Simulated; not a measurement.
# AuLi2Sb, r2SCAN: a self-consistent calculation at fixed positions

Program: an electronic-structure code (development build), plane waves with its own PAW datasets. The cell is strained, with displaced atoms. It was generated, and needn't be a real material.

## Input

Lengths are in Å, energies in eV and positions fractional. Keys for the starting density, mixing and convergence are left out.

```yaml
crystal:
  lattice:
    - [-0.0065, 3.224195, 3.245471]
    - [3.221327, 0.014879, 3.224092]
    - [3.180236, 3.161725, 0.055969]
  atoms:
    - { symbol: Au, position: [0.779393, 0.745182, 0.720593] }
    - { symbol: Li, position: [0.510206, 0.488319, 0.504803] }
    - { symbol: Sb, position: [0.02744, 0.976545, 0.986472] }
    - { symbol: Li, position: [0.250357, 0.21342, 0.266913] }
kpoints:
  mp_grid: { grid: [5, 5, 5], shift: [0.5, 0.0, 0.5] }
magnetization:
  spin_polarized: false
scf:
  occupations: { method: fermi_dirac }
  lower_state_search: "off"
hamiltonian:
  pseudopotentials: { kind: paw }
  xc: r2scan
basis:
  ecutwfc: 500
```

## Result

- Free energy: -20075.1019 eV per cell, -5018.7755 eV per atom (its zero depends on the PAW datasets)
- Energy extrapolated to zero smearing: -20075.0990 eV per cell
- Valence electrons: 40
- k-points at the start of the run: 63
- Spin: not polarised

Electrons near each atom are the smooth valence density's integral over a sphere (radii in Å: Au 1.40, Li 1.40, Sb 1.40). The spheres may overlap, only waves up to 11 Å⁻¹ are summed, and the values aren't ionic charges.

| Atom | Electrons |
|---|---|
| Au 1 | 18.01 |
| Li 2 | 2.76 |
| Sb 3 | 13.30 |
| Li 4 | 2.81 |

Long-wave Fourier components of the smooth valence density, as the integral over the cell of the density times exp(-iG·r), in electrons:

| h k l | d, Å | Re | Im |
|---|---|---|---|
| 1 0 0 | 3.728 | 10.8 | 9.84 |
| 1 1 1 | 3.718 | 8.50 | -11.1 |
| 0 1 0 | 3.695 | 8.26 | 13.1 |
| 0 0 1 | 3.632 | 5.45 | 12.3 |
| 1 1 0 | 3.206 | -2.81 | 1.25 |
| 0 1 1 | 3.204 | -2.97 | -0.63 |
| 1 0 1 | 3.185 | -3.03 | -0.79 |
| 2 1 1 | 2.287 | 18.4 | -2.03 |
| 1 2 1 | 2.279 | 18.2 | 2.52 |
| 1 -1 0 | 2.276 | 17.9 | -4.52 |
| 1 0 -1 | 2.254 | 17.4 | -4.64 |
| 1 1 2 | 2.242 | 17.9 | 2.70 |
| 0 1 -1 | 2.232 | 17.8 | -0.21 |
| 2 2 1 | 1.948 | 5.52 | 5.46 |

This state isn't known to be the ground state.
